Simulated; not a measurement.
# MnAuSb, PBE: a self-consistent calculation at fixed positions

Program: an electronic-structure code (development build), plane waves with its own PAW datasets. The cell is a known structure type with other elements put in, then strained and with its atoms displaced. It was generated, and needn't be a real material.

## Input

Lengths are in Å, energies in eV and positions fractional. Keys for the starting density, mixing and convergence are left out.

```yaml
crystal:
  lattice:
    - [-0.01944, 3.042444, 3.115383]
    - [3.098093, -0.000216, 3.096159]
    - [3.148061, 3.073188, -0.050184]
  atoms:
    - { symbol: Mn, position: [0.211543, 0.235709, 0.273478] }
    - { symbol: Au, position: [0.527517, 0.48419, 0.53025] }
    - { symbol: Sb, position: [0.014436, 0.014166, 0.999945] }
kpoints:
  mp_grid: { grid: [5, 5, 5], shift: [0.5, 0.0, 0.0] }
magnetization:
  spin_polarized: false
scf:
  occupations: { method: fermi_dirac }
  lower_state_search: "off"
hamiltonian:
  pseudopotentials: { kind: paw }
  xc: pbe
basis:
  ecutwfc: 420
```

## Result

- Free energy: -23531.4534 eV per cell, -7843.8178 eV per atom (its zero depends on the PAW datasets)
- Energy extrapolated to zero smearing: -23531.3764 eV per cell
- Valence electrons: 49
- k-points at the start of the run: 63
- Spin: not polarised

Electrons near each atom are the smooth valence density's integral over a sphere (radii in Å: Mn 1.40, Au 1.40, Sb 1.40). The spheres may overlap, only waves up to 11 Å⁻¹ are summed, and the values aren't ionic charges.

| Atom | Electrons |
|---|---|
| Mn 1 | 14.66 |
| Au 2 | 17.89 |
| Sb 3 | 13.16 |

Long-wave Fourier components of the smooth valence density, as its integral over the cell times exp(-iG·r), in electrons:

| h k l | d, Å | Re | Im |
|---|---|---|---|
| 0 0 1 | 3.637 | -4.78 | -8.87 |
| 1 0 0 | 3.589 | -0.35 | -9.76 |
| 0 1 0 | 3.561 | -2.21 | -13.6 |
| 1 1 1 | 3.561 | -5.11 | 12.9 |
| 0 1 1 | 3.132 | 10.5 | -1.29 |
| 1 1 0 | 3.130 | 11.0 | -6.06 |
| 1 0 1 | 3.058 | 9.54 | -6.07 |
| 1 0 -1 | 2.239 | 22.8 | 2.71 |
| 1 1 2 | 2.199 | 21.9 | -4.42 |
| 0 1 -1 | 2.198 | 22.3 | 3.68 |
| 1 2 1 | 2.190 | 22.1 | -0.83 |
| 1 -1 0 | 2.177 | 22.3 | -0.95 |
| 2 1 1 | 2.177 | 20.9 | -1.77 |
| 0 1 2 | 1.903 | 0.69 | 8.21 |

This state isn't known to be the ground state.
